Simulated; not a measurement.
# As2Mg2K2, PBEsol: a self-consistent calculation at fixed positions

Program: an electronic-structure code (development build), plane waves with its own PAW datasets. The cell is a known structure type with other elements put in, at an estimated volume. It was generated, and needn't be a real material.

## Input

Lengths are in Å, energies in eV and positions fractional. Keys for the starting density, mixing and convergence are left out.

```yaml
crystal:
  lattice:
    - [4.843844, 0.0, 0.0]
    - [0.0, 4.843844, 0.0]
    - [0.0, 0.0, 7.81902]
  atoms:
    - { symbol: As, position: [0.25, 0.25, 0.21441] }
    - { symbol: As, position: [0.75, 0.75, 0.78559] }
    - { symbol: Mg, position: [0.75, 0.25, 0.0] }
    - { symbol: Mg, position: [0.25, 0.75, 0.0] }
    - { symbol: K, position: [0.25, 0.25, 0.63048] }
    - { symbol: K, position: [0.75, 0.75, 0.36952] }
kpoints:
  mp_grid: { grid: [4, 4, 3], shift: [0.5, 0.5, 0.5] }
magnetization:
  spin_polarized: false
scf:
  occupations: { method: gaussian, width: 0.034 }
  lower_state_search: "off"
hamiltonian:
  pseudopotentials: { kind: paw }
  xc: pbesol
basis:
  ecutwfc: 420
```

## Result

- Free energy: -16485.6389 eV per cell, -2747.6065 eV per atom (its zero depends on the PAW datasets)
- Energy extrapolated to zero smearing: -16485.6389 eV per cell
- Valence electrons: 68
- k-points at the start of the run: 6
- Spin: not polarised

Electrons near each atom are the smooth valence density's integral over a sphere (radii in Å: As 1.40, Mg 1.40, K 1.40). The spheres may overlap, only waves up to 11 Å⁻¹ are summed, and the values aren't ionic charges.

| Atom | Electrons |
|---|---|
| As 1 | 13.93 |
| As 2 | 13.93 |
| Mg 3 | 8.73 |
| Mg 4 | 8.73 |
| K 5 | 7.84 |
| K 6 | 7.84 |

Long-wave Fourier components of the smooth valence density, as its integral over the cell times exp(-iG·r), in electrons:

| h k l | d, Å | Re | Im |
|---|---|---|---|
| 0 0 1 | 7.819 | 13.9 | 0.00 |
| 0 1 1 | 4.118 | -14.3 | 0.00 |
| 0 1 -1 | 4.118 | 14.3 | 0.00 |
| 1 0 1 | 4.118 | -14.3 | 0.00 |
| 1 0 -1 | 4.118 | 14.3 | 0.00 |
| 0 0 2 | 3.909 | -6.51 | 0.00 |
| 1 1 0 | 3.425 | -18.3 | 0.00 |
| 1 -1 0 | 3.425 | 18.3 | 0.00 |
| 1 1 1 | 3.137 | 16.9 | 0.00 |
| 1 1 -1 | 3.137 | 16.9 | 0.00 |
| 1 -1 1 | 3.137 | -16.9 | 0.00 |
| 1 -1 -1 | 3.137 | -16.9 | 0.00 |
| 0 1 2 | 3.042 | -19.0 | 0.00 |
| 0 1 -2 | 3.042 | 19.0 | 0.00 |

This state isn't known to be the ground state.
